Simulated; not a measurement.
# Ni15H8, a composed functional +U: a self-consistent calculation at fixed positions

Program: an electronic-structure code (development build), plane waves with its own PAW datasets. The cell is a crystal's, with a point defect. It was generated, and needn't be a real material.

## Input

Lengths are in Å, energies in eV and positions fractional. Keys for the starting density, mixing and convergence are left out.

```yaml
crystal:
  lattice:
    - [3.982422, 2.300189, -0.000356]
    - [-2.656357, 4.602149, 4.320941]
    - [2.658024, -4.606374, 4.326461]
  atoms:
    - { symbol: Ni, position: [0.326251, 0.654163, 0.145375] }
    - { symbol: Ni, position: [0.338551, 0.155835, 0.650959] }
    - { symbol: Ni, position: [0.347016, 0.410263, 0.395665] }
    - { symbol: Ni, position: [0.340334, 0.908575, 0.896256] }
    - { symbol: Ni, position: [0.855826, 0.522001, 0.262643] }
    - { symbol: Ni, position: [0.827462, 0.025027, 0.780293] }
    - { symbol: Ni, position: [0.827543, 0.789439, 0.030477] }
    - { symbol: Ni, position: [0.833312, 0.280711, 0.527832] }
    - { symbol: Ni, position: [0.177788, 0.255341, 0.996848] }
    - { symbol: Ni, position: [0.154956, 0.754866, 0.510603] }
    - { symbol: Ni, position: [0.150344, 0.49897, 0.753084] }
    - { symbol: Ni, position: [0.667883, 0.1236, 0.119473] }
    - { symbol: Ni, position: [0.671447, 0.625904, 0.627676] }
    - { symbol: Ni, position: [0.677119, 0.873519, 0.369144] }
    - { symbol: Ni, position: [0.673353, 0.380377, 0.887232] }
    - { symbol: H, position: [0.99627, 0.012779, 0.021792] }
    - { symbol: H, position: [0.992181, 0.524809, 0.518632] }
    - { symbol: H, position: [0.996982, 0.77402, 0.256692] }
    - { symbol: H, position: [0.013635, 0.261149, 0.757794] }
    - { symbol: H, position: [0.509074, 0.637812, 0.389086] }
    - { symbol: H, position: [0.499656, 0.135175, 0.886963] }
    - { symbol: H, position: [0.48794, 0.880931, 0.150825] }
    - { symbol: H, position: [0.496436, 0.380831, 0.632511] }
kpoints:
  mp_grid: { grid: [4, 3, 3], shift: [0.5, 0.0, 0.0] }
magnetization:
  spin_polarized: false
scf:
  occupations: { method: fermi_dirac, width: 0.0883 }
  lower_state_search: "off"
hamiltonian:
  pseudopotentials: { kind: paw }
  xc: { exchange: { rpw86: 0.11, rpbe: 0.89 }, correlation: pbe }
  hubbard: { projectors: atomic, sites: [{ species: Ni, l: d, u_eff: 3.57 }] }
basis:
  ecutwfc: 420
```

## Result

- Free energy: -87810.3607 eV per cell, -3817.8418 eV per atom (its zero depends on the PAW datasets)
- Energy extrapolated to zero smearing: -87810.1077 eV per cell
- Valence electrons: 278
- k-points at the start of the run: 18
- Spin: not polarised

Electrons near each atom are the smooth valence density's integral over a sphere (radii in Å: Ni 1.38, H 0.66). The spheres may overlap, only waves up to 11 Å⁻¹ are summed, and the values aren't ionic charges.

| Atom | Electrons |
|---|---|
| Ni 1 | 17.71 |
| Ni 2 | 17.82 |
| Ni 3 | 17.75 |
| Ni 4 | 17.73 |
| Ni 5 | 17.74 |
| Ni 6 | 17.81 |
| Ni 7 | 17.82 |
| Ni 8 | 17.76 |
| Ni 9 | 17.78 |
| Ni 10 | 17.69 |
| Ni 11 | 17.80 |
| Ni 12 | 17.76 |
| Ni 13 | 17.78 |
| Ni 14 | 17.74 |
| Ni 15 | 17.74 |
| H 16 | 0.68 |
| H 17 | 0.70 |
| H 18 | 0.68 |
| H 19 | 0.71 |
| H 20 | 0.68 |
| H 21 | 0.73 |
| H 22 | 0.68 |
| H 23 | 0.70 |

Eigenvalues of the Hubbard occupation matrices (for one spin):

- Ni 1 3d: 0.87 0.90 0.93 0.94 0.95
- Ni 2 3d: 0.90 0.91 0.92 0.93 0.94
- Ni 3 3d: 0.90 0.91 0.92 0.93 0.94
- Ni 4 3d: 0.88 0.91 0.92 0.93 0.95
- Ni 5 3d: 0.89 0.91 0.92 0.93 0.94
- Ni 6 3d: 0.90 0.91 0.92 0.93 0.93
- Ni 7 3d: 0.87 0.91 0.92 0.93 0.96
- Ni 8 3d: 0.90 0.91 0.92 0.93 0.94
- Ni 9 3d: 0.90 0.91 0.91 0.93 0.94
- Ni 10 3d: 0.90 0.91 0.92 0.93 0.94
- Ni 11 3d: 0.90 0.91 0.92 0.93 0.93
- Ni 12 3d: 0.89 0.91 0.92 0.94 0.94
- Ni 13 3d: 0.90 0.91 0.92 0.93 0.94
- Ni 14 3d: 0.88 0.90 0.93 0.94 0.95
- Ni 15 3d: 0.90 0.91 0.92 0.93 0.93

Long-wave Fourier components of the smooth valence density, as its integral over the cell times exp(-iG·r), in electrons:

| h k l | d, Å | Re | Im |
|---|---|---|---|
| 0 0 1 | 6.712 | 4.55 | 17.3 |
| 0 1 0 | 6.705 | -16.6 | 0.19 |
| 0 1 -1 | 5.316 | -0.07 | -18.0 |
| 1 0 0 | 4.599 | -5.24 | 16.1 |
| 0 1 1 | 4.324 | 45.3 | 7.25 |
| 1 0 -1 | 3.795 | -14.8 | -6.12 |
| 1 0 1 | 3.793 | 11.0 | 7.43 |
| 1 1 0 | 3.793 | -11.5 | 17.0 |
| 1 -1 0 | 3.792 | -9.52 | 11.5 |
| 1 1 -1 | 3.479 | -17.5 | -4.54 |
| 1 -1 1 | 3.478 | 12.3 | 8.65 |
| 0 0 2 | 3.356 | 14.3 | -3.60 |
| 0 2 0 | 3.353 | -10.5 | 5.24 |
| 0 1 -2 | 3.280 | 10.7 | -4.36 |

This state isn't known to be the ground state.
